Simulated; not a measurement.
# W2Se4, r2SCAN: a self-consistent calculation at fixed positions

Program: an electronic-structure code (development build), plane waves with its own PAW datasets. The cell is a slab in vacuum. It was generated, and needn't be a real material.

## Input

Lengths are in Å, energies in eV and positions fractional. Keys for the starting density, mixing and convergence are left out.

```yaml
crystal:
  lattice:
    - [13.381731, 0.0, 0.0]
    - [0.084414, 3.255388, 0.0]
    - [0.0, 0.0, 18.09946782]
  atoms:
    - { symbol: W, position: [0.243719, 0.439516, 0.48284779] }
    - { symbol: W, position: [0.758805, 0.085535, 0.53037293] }
    - { symbol: Se, position: [0.617992, 0.516468, 0.46962707] }
    - { symbol: Se, position: [0.119281, 0.069384, 0.52228845] }
    - { symbol: Se, position: [0.882003, 0.456573, 0.47787543] }
    - { symbol: Se, position: [0.395369, 0.00786, 0.52768733] }
kpoints:
  mp_grid: { grid: [2, 6, 1], shift: [0.5, 0.0, 0.0] }
magnetization:
  spin_polarized: false
scf:
  occupations: { method: fermi_dirac }
  lower_state_search: "off"
hamiltonian:
  pseudopotentials: { kind: paw }
  xc: r2scan
efield:
  axis: 3
  dipole_correction: true
  amplitude: 0.192
basis:
  ecutwfc: 500
```

## Result

- Free energy: -42702.0169 eV per cell, -7117.0028 eV per atom (its zero depends on the PAW datasets)
- Energy extrapolated to zero smearing: -42701.9704 eV per cell
- Valence electrons: 92
- k-points at the start of the run: 6
- Spin: not polarised

Electrons near each atom are the smooth valence density's integral over a sphere (radii in Å: W 1.40, Se 1.40). The spheres may overlap, only waves up to 11 Å⁻¹ are summed, and the values aren't ionic charges.

| Atom | Electrons |
|---|---|
| W 1 | 12.29 |
| W 2 | 12.19 |
| Se 3 | 14.86 |
| Se 4 | 15.26 |
| Se 5 | 15.13 |
| Se 6 | 14.85 |

Long-wave Fourier components of the smooth valence density, as its integral over the cell times exp(-iG·r), in electrons:

| h k l | d, Å | Re | Im |
|---|---|---|---|
| 0 0 1 | 18.099 | -89.4 | 0.81 |
| 1 0 0 | 13.377 | 0.29 | 0.87 |
| 1 0 1 | 10.758 | 2.25 | -0.55 |
| 1 0 -1 | 10.758 | -3.13 | -0.80 |
| 0 0 2 | 9.050 | 82.1 | -1.50 |
| 1 0 2 | 7.496 | -4.44 | -0.10 |
| 1 0 -2 | 7.496 | 6.15 | 0.34 |
| 2 0 0 | 6.689 | -16.6 | -0.05 |
| 2 0 1 | 6.274 | 14.5 | -0.54 |
| 2 0 -1 | 6.274 | 17.6 | 0.57 |
| 0 0 3 | 6.033 | -71.5 | 1.97 |
| 1 0 3 | 5.500 | 6.20 | 0.93 |
| 1 0 -3 | 5.500 | -9.13 | 0.39 |
| 2 0 2 | 5.379 | -11.7 | 1.07 |

This state isn't known to be the ground state.
